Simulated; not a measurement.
# Se4Cr3, a composed functional: a self-consistent calculation at fixed positions

Program: an electronic-structure code (development build), plane waves with its own PAW datasets. The cell is a slab in vacuum. It was generated, and needn't be a real material.

## Input

Lengths are in Å, energies in eV and positions fractional. Keys for the starting density, mixing and convergence are left out.

```yaml
crystal:
  lattice:
    - [6.758989, 0.0, 0.0]
    - [1.004285, 3.535836, 0.0]
    - [0.0, 0.0, 21.86693435]
  atoms:
    - { symbol: Se, position: [0.997199, 0.023807, 0.52256672] }
    - { symbol: Se, position: [0.451292, 0.262554, 0.55113639] }
    - { symbol: Cr, position: [0.12484, 0.4461, 0.61128525], spin: 3.0 }
    - { symbol: Cr, position: [0.320781, 0.899005, 0.4593383], spin: 3.0 }
    - { symbol: Se, position: [0.158909, 0.333232, 0.38871475] }
    - { symbol: Se, position: [0.692223, 0.702236, 0.4055852] }
    - { symbol: Cr, position: [0.715145, 0.640116, 0.54141587], spin: 3.0 }
kpoints:
  mp_grid: { grid: [3, 5, 1], shift: [0.5, 0.5, 0.0] }
magnetization:
  spin_polarized: true
scf:
  occupations: { method: fermi_dirac }
hamiltonian:
  pseudopotentials: { kind: paw }
  xc: { exchange: r2scan, correlation: pbesol }
efield:
  axis: 3
  dipole_correction: true
basis:
  ecutwfc: 500
```

## Result

- Free energy: -32095.9582 eV per cell, -4585.1369 eV per atom (its zero depends on the PAW datasets)
- Energy extrapolated to zero smearing: -32095.9126 eV per cell
- Valence electrons: 106
- k-points at the start of the run: 8
- Spin: collinear
- Total spin moment of the cell: about 10.1 μB

Electrons near each atom are the smooth valence density's integral over a sphere (radii in Å: Se 1.40, Cr 1.40). The spheres may overlap, only waves up to 11 Å⁻¹ are summed, and the values aren't ionic charges. The spin moments are the program's own, from other spheres that don't overlap.

| Atom | Electrons | Spin moment, μB |
|---|---|---|
| Se 1 | 15.12 | -0.20 |
| Se 2 | 15.22 | -0.14 |
| Cr 3 | 12.87 | 3.87 |
| Cr 4 | 13.10 | 2.87 |
| Se 5 | 14.90 | -0.41 |
| Se 6 | 14.74 | -0.61 |
| Cr 7 | 13.02 | 3.43 |

Long-wave Fourier components of the smooth valence density, as its integral over the cell times exp(-iG·r), in electrons:

| h k l | d, Å | Re | Im |
|---|---|---|---|
| 0 0 1 | 21.867 | -93.5 | -2.92 |
| 0 0 2 | 10.934 | 61.4 | 2.66 |
| 0 0 3 | 7.289 | -23.4 | 2.26 |
| 1 0 0 | 6.502 | 4.08 | -10.7 |
| 1 0 1 | 6.232 | -1.09 | 9.65 |
| 1 0 -1 | 6.232 | -2.67 | 5.98 |
| 1 0 2 | 5.588 | -3.39 | -3.71 |
| 1 0 -2 | 5.588 | -2.82 | 1.71 |
| 0 0 4 | 5.467 | -6.53 | -10.8 |
| 1 0 3 | 4.852 | 4.89 | -3.45 |
| 1 0 -3 | 4.852 | 9.45 | -7.86 |
| 0 0 5 | 4.373 | 20.2 | 20.2 |
| 1 0 4 | 4.184 | -0.09 | 7.68 |
| 1 0 -4 | 4.184 | -13.6 | 8.97 |

This state isn't known to be the ground state.
